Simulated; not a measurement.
# Se2Cl2O4H4, r2SCAN: a self-consistent calculation at fixed positions

Program: an electronic-structure code (development build), plane waves with its own PAW datasets. The cell is a known structure type with other elements put in, then strained and with its atoms displaced. It was generated, and needn't be a real material.

## Input

Lengths are in Å, energies in eV and positions fractional. Keys for the starting density, mixing and convergence are left out.

```yaml
crystal:
  lattice:
    - [6.191247, -0.062718, 0.068921]
    - [-0.035632, 3.526823, 0.000432]
    - [-1.617797, 0.017881, 6.394429]
  atoms:
    - { symbol: Se, position: [0.275346, 0.237789, 0.117518] }
    - { symbol: Se, position: [0.724746, 0.760634, 0.88986] }
    - { symbol: Cl, position: [0.220046, 0.752718, 0.425517] }
    - { symbol: Cl, position: [0.770319, 0.224861, 0.581332] }
    - { symbol: O, position: [0.112852, 0.759671, 0.915949] }
    - { symbol: O, position: [0.889001, 0.258875, 0.08831] }
    - { symbol: H, position: [0.119938, 0.729152, 0.758345] }
    - { symbol: H, position: [0.865741, 0.24973, 0.230044] }
    - { symbol: O, position: [0.543491, 0.746032, 0.154424] }
    - { symbol: O, position: [0.460461, 0.265287, 0.851314] }
    - { symbol: H, position: [0.645764, 0.753619, 0.295141] }
    - { symbol: H, position: [0.355647, 0.260529, 0.706912] }
kpoints:
  mp_grid: { grid: [3, 5, 3], shift: [0.0, 0.5, 0.0] }
magnetization:
  spin_polarized: false
scf:
  occupations: { method: fermi_dirac }
  lower_state_search: "off"
hamiltonian:
  pseudopotentials: { kind: paw }
  xc: r2scan
basis:
  ecutwfc: 500
```

## Result

- Free energy: -15454.1354 eV per cell, -1287.8446 eV per atom (its zero depends on the PAW datasets)
- Energy extrapolated to zero smearing: -15454.0567 eV per cell
- Valence electrons: 74
- k-points at the start of the run: 23
- Spin: not polarised

Electrons near each atom are the smooth valence density's integral over a sphere (radii in Å: Se 1.40, Cl 1.28, O 0.95, H 0.66). The spheres may overlap, only waves up to 11 Å⁻¹ are summed, and the values aren't ionic charges.

| Atom | Electrons |
|---|---|
| Se 1 | 14.46 |
| Se 2 | 14.47 |
| Cl 3 | 6.16 |
| Cl 4 | 6.16 |
| O 5 | 5.66 |
| O 6 | 5.73 |
| H 7 | 0.84 |
| H 8 | 1.01 |
| O 9 | 5.71 |
| O 10 | 5.69 |
| H 11 | 0.98 |
| H 12 | 0.92 |

Long-wave Fourier components of the smooth valence density, as its integral over the cell times exp(-iG·r), in electrons:

| h k l | d, Å | Re | Im |
|---|---|---|---|
| 0 0 1 | 6.412 | 26.8 | -0.51 |
| 1 0 0 | 6.018 | -4.77 | 0.19 |
| 1 0 -1 | 5.014 | 11.1 | 0.48 |
| 1 0 1 | 3.950 | -15.9 | 0.38 |
| 0 1 0 | 3.526 | 1.75 | 0.07 |
| 0 0 2 | 3.206 | 6.72 | -0.41 |
| 1 0 -2 | 3.153 | 14.2 | 0.56 |
| 0 1 1 | 3.091 | -7.82 | 0.18 |
| 0 1 -1 | 3.089 | 8.37 | 0.04 |
| 1 -1 0 | 3.069 | 11.1 | 0.02 |
| 1 1 0 | 3.017 | -10.5 | 0.43 |
| 2 0 0 | 3.009 | -17.8 | -0.58 |
| 2 0 -1 | 3.009 | -8.01 | 0.02 |
| 1 -1 -1 | 2.907 | 10.2 | -0.52 |

This state isn't known to be the ground state.
